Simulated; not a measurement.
# Ir2Ag2, r2SCAN: a self-consistent calculation at fixed positions

Program: an electronic-structure code (development build), plane waves with its own PAW datasets. The cell is a known structure type with other elements put in, at an estimated volume. It was generated, and needn't be a real material.

## Input

Lengths are in Å, energies in eV and positions fractional. Keys for the starting density, mixing and convergence are left out.

```yaml
crystal:
  lattice:
    - [3.124227, 3.644841, 0.0]
    - [3.124227, -3.644841, 0.0]
    - [0.0, 0.0, -3.016867]
  atoms:
    - { symbol: Ir, position: [0.22, 0.78, 0.5] }
    - { symbol: Ir, position: [0.78, 0.22, 0.5] }
    - { symbol: Ag, position: [0.28, 0.28, 0.0] }
    - { symbol: Ag, position: [0.72, 0.72, 0.0] }
kpoints:
  mp_grid: { grid: [4, 4, 6], shift: [0.5, 0.5, 0.0] }
magnetization:
  spin_polarized: false
scf:
  occupations: { method: fermi_dirac }
  lower_state_search: "off"
hamiltonian:
  pseudopotentials: { kind: paw }
  xc: r2scan
basis:
  ecutwfc: 500
```

## Result

- Free energy: -39101.9981 eV per cell, -9775.4995 eV per atom (its zero depends on the PAW datasets)
- Energy extrapolated to zero smearing: -39101.8827 eV per cell
- Valence electrons: 72
- k-points at the start of the run: 24
- Spin: not polarised

Electrons near each atom are the smooth valence density's integral over a sphere (radii in Å: Ir 1.40, Ag 1.40). The spheres may overlap, only waves up to 11 Å⁻¹ are summed, and the values aren't ionic charges.

| Atom | Electrons |
|---|---|
| Ir 1 | 15.68 |
| Ir 2 | 15.68 |
| Ag 3 | 18.19 |
| Ag 4 | 18.19 |

Long-wave Fourier components of the smooth valence density, as its integral over the cell times exp(-iG·r), in electrons:

| h k l | d, Å | Re | Im |
|---|---|---|---|
| 1 0 0 | 4.744 | -0.88 | 0.00 |
| 0 1 0 | 4.744 | -0.88 | 0.00 |
| 1 -1 0 | 3.645 | 6.71 | 0.00 |
| 1 1 0 | 3.124 | -3.50 | 0.00 |
| 0 0 1 | 3.017 | 5.39 | 0.00 |
| 0 1 1 | 2.546 | -7.21 | 0.00 |
| 0 1 -1 | 2.546 | -7.21 | 0.00 |
| 1 0 1 | 2.546 | -7.21 | 0.00 |
| 1 0 -1 | 2.546 | -7.21 | 0.00 |
| 2 0 0 | 2.372 | -33.0 | 0.00 |
| 0 2 0 | 2.372 | -33.0 | 0.00 |
| 1 -1 1 | 2.324 | 33.6 | 0.00 |
| 1 -1 -1 | 2.324 | 33.6 | 0.00 |
| 1 -2 0 | 2.265 | -11.2 | 0.00 |

This state isn't known to be the ground state.
